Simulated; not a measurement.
# H8Na2Ga2Be, a composed functional: a self-consistent calculation at fixed positions

Program: an electronic-structure code (development build), plane waves with its own PAW datasets. The cell is a crystal's, with a point defect. It was generated, and needn't be a real material.

## Input

Lengths are in Å, energies in eV and positions fractional. Keys for the starting density, mixing and convergence are left out.

```yaml
crystal:
  lattice:
    - [3.514683, 3.404439, 0.140232]
    - [3.550034, -3.442892, 0.122031]
    - [-0.263072, -0.019859, -7.046542]
  atoms:
    - { symbol: H, position: [0.170081, 0.204904, 0.748988] }
    - { symbol: H, position: [0.82318, 0.800675, 0.247546] }
    - { symbol: H, position: [0.200854, 0.164139, 0.248386] }
    - { symbol: H, position: [0.801237, 0.824427, 0.751043] }
    - { symbol: H, position: [0.685467, 0.307829, 0.56646] }
    - { symbol: H, position: [0.308116, 0.69508, 0.072243] }
    - { symbol: H, position: [0.30953, 0.698001, 0.427567] }
    - { symbol: H, position: [0.701153, 0.308958, 0.930196] }
    - { symbol: Na, position: [0.344443, 0.645053, 0.750308] }
    - { symbol: Na, position: [0.643534, 0.355651, 0.245474] }
    - { symbol: Ga, position: [0.841074, 0.164917, 0.743874] }
    - { symbol: Ga, position: [0.167495, 0.839824, 0.252423] }
    - { symbol: Be, position: [0.32739, 0.176797, 0.964766] }
kpoints:
  mp_grid: { grid: [4, 4, 3], shift: [0.5, 0.5, 0.0] }
magnetization:
  spin_polarized: false
scf:
  occupations: { method: fermi_dirac, width: 0.1282 }
  lower_state_search: "off"
hamiltonian:
  pseudopotentials: { kind: paw }
  xc: { exchange: r2scan, correlation: pbesol }
total_charge: -1
basis:
  ecutwfc: 500
```

## Result

- Free energy: -10788.3109 eV per cell, -829.8701 eV per atom (its zero depends on the PAW datasets)
- Energy extrapolated to zero smearing: -10788.2405 eV per cell
- Valence electrons: 55
- k-points at the start of the run: 24
- Spin: not polarised

Electrons near each atom are the smooth valence density's integral over a sphere (radii in Å: H 0.66, Na 1.40, Ga 1.40, Be 1.31). The spheres may overlap, only waves up to 11 Å⁻¹ are summed, and the values aren't ionic charges.

| Atom | Electrons |
|---|---|
| H 1 | 0.71 |
| H 2 | 0.66 |
| H 3 | 0.68 |
| H 4 | 0.65 |
| H 5 | 0.69 |
| H 6 | 0.67 |
| H 7 | 0.71 |
| H 8 | 0.67 |
| Na 9 | 8.27 |
| Na 10 | 8.28 |
| Ga 11 | 12.48 |
| Ga 12 | 12.54 |
| Be 13 | 1.63 |

Long-wave Fourier components of the smooth valence density, as its integral over the cell times exp(-iG·r), in electrons:

| h k l | d, Å | Re | Im |
|---|---|---|---|
| 0 0 1 | 7.032 | 1.29 | 0.31 |
| 0 1 0 | 4.939 | 2.80 | -1.24 |
| 1 0 0 | 4.885 | 1.79 | -1.83 |
| 0 1 -1 | 4.135 | -7.94 | -0.64 |
| 1 0 -1 | 4.121 | 6.42 | -1.83 |
| 0 1 1 | 3.954 | 7.67 | -0.97 |
| 1 0 1 | 3.911 | -8.02 | 0.01 |
| 1 1 0 | 3.525 | 33.8 | -0.31 |
| 0 0 2 | 3.516 | -33.9 | -0.52 |
| 1 -1 0 | 3.424 | -11.6 | -0.71 |
| 1 1 -1 | 3.249 | -0.54 | 0.36 |
| 1 -1 -1 | 3.086 | 29.3 | -0.43 |
| 1 -1 1 | 3.071 | -28.4 | -1.10 |
| 1 1 1 | 3.061 | -1.37 | -0.12 |

This state isn't known to be the ground state.
